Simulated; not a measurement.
# Ir3Au3Hf3, r2SCAN: a self-consistent calculation at fixed positions

Program: an electronic-structure code (development build), plane waves with its own PAW datasets. The cell is a known structure type with other elements put in, at an estimated volume. It was generated, and needn't be a real material.

## Input

Lengths are in Å, energies in eV and positions fractional. Keys for the starting density, mixing and convergence are left out.

```yaml
crystal:
  lattice:
    - [3.555597, 6.158474, 0.0]
    - [-3.555597, 6.158474, 0.0]
    - [0.0, 0.0, 3.880551]
  atoms:
    - { symbol: Ir, position: [0.754, 0.246, 0.5] }
    - { symbol: Ir, position: [0.246, 0.0, 0.5] }
    - { symbol: Ir, position: [0.0, 0.754, 0.5] }
    - { symbol: Au, position: [0.0, 0.0, 0.0] }
    - { symbol: Au, position: [0.3333, 0.3334, 0.5] }
    - { symbol: Au, position: [0.6667, 0.6666, 0.5] }
    - { symbol: Hf, position: [0.4125, 0.5875, 0.0] }
    - { symbol: Hf, position: [0.5875, 0.0, 0.0] }
    - { symbol: Hf, position: [0.0, 0.4125, 0.0] }
kpoints:
  mp_grid: { grid: [3, 3, 5], shift: [0.0, 0.0, 0.0] }
magnetization:
  spin_polarized: false
scf:
  occupations: { method: fermi_dirac }
  lower_state_search: "off"
hamiltonian:
  pseudopotentials: { kind: paw }
  xc: r2scan
basis:
  ecutwfc: 500
```

## Result

- Free energy: -122538.7928 eV per cell, -13615.4214 eV per atom (its zero depends on the PAW datasets)
- Energy extrapolated to zero smearing: -122538.6900 eV per cell
- Valence electrons: 186
- k-points at the start of the run: 12
- Spin: not polarised

Electrons near each atom are the smooth valence density's integral over a sphere (radii in Å: Ir 1.40, Au 1.40, Hf 1.40). The spheres may overlap, only waves up to 11 Å⁻¹ are summed, and the values aren't ionic charges.

| Atom | Electrons |
|---|---|
| Ir 1 | 15.93 |
| Ir 2 | 15.94 |
| Ir 3 | 15.93 |
| Au 4 | 18.31 |
| Au 5 | 18.16 |
| Au 6 | 18.16 |
| Hf 7 | 23.69 |
| Hf 8 | 23.69 |
| Hf 9 | 23.69 |

Long-wave Fourier components of the smooth valence density, as its integral over the cell times exp(-iG·r), in electrons:

| h k l | d, Å | Re | Im |
|---|---|---|---|
| 0 1 0 | 6.159 | -0.77 | 0.00 |
| 1 1 0 | 6.159 | -0.75 | 0.00 |
| 1 0 0 | 6.159 | -0.75 | 0.00 |
| 0 0 1 | 3.881 | 8.94 | 0.00 |
| 1 2 0 | 3.556 | 5.08 | 14.4 |
| 1 -1 0 | 3.556 | 5.08 | 14.4 |
| 2 1 0 | 3.556 | 5.08 | -14.4 |
| 0 1 1 | 3.283 | 0.99 | 0.00 |
| 0 1 -1 | 3.283 | 0.99 | 0.00 |
| 1 0 1 | 3.283 | 0.98 | 0.00 |
| 1 0 -1 | 3.283 | 0.98 | 0.00 |
| 1 1 1 | 3.283 | 0.98 | 0.00 |
| 1 1 -1 | 3.283 | 0.98 | 0.00 |
| 0 2 0 | 3.079 | 23.3 | 0.00 |

This state isn't known to be the ground state.
